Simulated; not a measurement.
# CaBiAu, PBE: a self-consistent calculation at fixed positions

Program: an electronic-structure code (development build), plane waves with its own PAW datasets. The cell is a crystal's, with a point defect. It was generated, and needn't be a real material.

## Input

Lengths are in Å, energies in eV and positions fractional. Keys for the starting density, mixing and convergence are left out.

```yaml
crystal:
  lattice:
    - [0.000966, 3.470657, 3.464472]
    - [3.472114, -0.002139, 3.467578]
    - [3.466518, 3.468166, 0.003457]
  atoms:
    - { symbol: Ca, position: [0.013854, 0.02349, 0.940546] }
    - { symbol: Bi, position: [0.290863, 0.258386, 0.234341] }
    - { symbol: Au, position: [0.44142, 0.506397, 0.541136] }
kpoints:
  mp_grid: { grid: [5, 5, 5], shift: [0.0, 0.5, 0.5] }
magnetization:
  spin_polarized: false
scf:
  occupations: { method: fermi_dirac }
  lower_state_search: "off"
hamiltonian:
  pseudopotentials: { kind: paw }
  xc: pbe
basis:
  ecutwfc: 420
```

## Result

- Free energy: -27363.9319 eV per cell, -9121.3106 eV per atom (its zero depends on the PAW datasets)
- Energy extrapolated to zero smearing: -27363.9308 eV per cell
- Valence electrons: 44
- k-points at the start of the run: 63
- Spin: not polarised

Electrons near each atom are the smooth valence density's integral over a sphere (radii in Å: Ca 1.40, Bi 1.40, Au 1.40). The spheres may overlap, only waves up to 11 Å⁻¹ are summed, and the values aren't ionic charges.

| Atom | Electrons |
|---|---|
| Ca 1 | 8.54 |
| Bi 2 | 13.07 |
| Au 3 | 17.81 |

Long-wave Fourier components of the smooth valence density, as the integral over the cell of the density times exp(-iG·r), in electrons:

| h k l | d, Å | Re | Im |
|---|---|---|---|
| 0 1 0 | 4.008 | -8.12 | -10.7 |
| 1 1 1 | 4.005 | -5.39 | 9.98 |
| 1 0 0 | 4.004 | -9.15 | -15.6 |
| 0 0 1 | 4.000 | -6.53 | -3.98 |
| 1 0 1 | 3.470 | 10.0 | 4.66 |
| 0 1 1 | 3.469 | 9.50 | -2.89 |
| 1 1 0 | 3.464 | 9.79 | 5.57 |
| 1 -1 0 | 2.455 | 19.2 | 2.82 |
| 1 2 1 | 2.454 | 20.1 | -1.34 |
| 2 1 1 | 2.452 | 18.6 | 1.55 |
| 1 1 2 | 2.452 | 19.4 | -0.20 |
| 0 1 -1 | 2.452 | 19.3 | -1.14 |
| 1 0 -1 | 2.449 | 17.4 | 1.43 |
| 0 2 1 | 2.093 | -3.25 | 7.47 |

This state isn't known to be the ground state.
